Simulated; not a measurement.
# YbSi2Os2, a composed functional: a self-consistent calculation at fixed positions

Program: an electronic-structure code (development build), plane waves with its own PAW datasets. The cell is a known structure type with other elements put in, at an estimated volume. It was generated, and needn't be a real material.

## Input

Lengths are in Å, energies in eV and positions fractional. Keys for the starting density, mixing and convergence are left out.

```yaml
crystal:
  lattice:
    - [0.0, 4.039515, 0.0]
    - [4.039515, 0.0, 0.0]
    - [2.019758, 2.019758, -4.798124]
  atoms:
    - { symbol: Yb, position: [0.0, 0.0, 0.0] }
    - { symbol: Si, position: [0.3697, 0.3697, 0.2606] }
    - { symbol: Si, position: [0.6303, 0.6303, 0.7394] }
    - { symbol: Os, position: [0.75, 0.25, 0.5] }
    - { symbol: Os, position: [0.25, 0.75, 0.5] }
kpoints:
  mp_grid: { grid: [5, 5, 4], shift: [0.0, 0.0, 0.0] }
magnetization:
  spin_polarized: false
scf:
  occupations: { method: gaussian, width: 0.1036 }
  lower_state_search: "off"
hamiltonian:
  pseudopotentials: { kind: paw }
  xc:
    exchange: { pbe: { weight: 1.0, kappa: 0.693, mu: 0.1873 } }
    correlation: lyp
basis:
  ecutwfc: 420
```

## Result

- Free energy: -37639.4910 eV per cell, -7527.8982 eV per atom (its zero depends on the PAW datasets)
- Energy extrapolated to zero smearing: -37639.4801 eV per cell
- Valence electrons: 64
- k-points at the start of the run: 33
- Spin: not polarised

Electrons near each atom are the smooth valence density's integral over a sphere (radii in Å: Yb 1.40, Si 1.40, Os 1.40). The spheres may overlap, only waves up to 11 Å⁻¹ are summed, and the values aren't ionic charges.

| Atom | Electrons |
|---|---|
| Yb 1 | 22.15 |
| Si 2 | 4.44 |
| Si 3 | 4.44 |
| Os 4 | 15.39 |
| Os 5 | 15.39 |

Long-wave Fourier components of the smooth valence density, as its integral over the cell times exp(-iG·r), in electrons:

| h k l | d, Å | Re | Im |
|---|---|---|---|
| 0 0 1 | 4.798 | -5.62 | 0.00 |
| 0 1 0 | 3.723 | 15.9 | 0.00 |
| 0 1 1 | 3.723 | 15.9 | 0.00 |
| 1 0 0 | 3.723 | 15.9 | 0.00 |
| 1 0 1 | 3.723 | 15.9 | 0.00 |
| 1 1 1 | 2.856 | 0.56 | 0.00 |
| 1 -1 0 | 2.856 | 0.57 | 0.00 |
| 0 1 2 | 2.508 | 15.5 | 0.00 |
| 1 0 2 | 2.508 | 15.5 | 0.00 |
| 0 1 -1 | 2.508 | 15.5 | 0.00 |
| 1 0 -1 | 2.508 | 15.5 | 0.00 |
| 1 1 2 | 2.454 | 28.5 | 0.00 |
| 1 1 0 | 2.454 | 28.5 | 0.00 |
| 1 -1 1 | 2.454 | 28.5 | 0.00 |

This state isn't known to be the ground state.
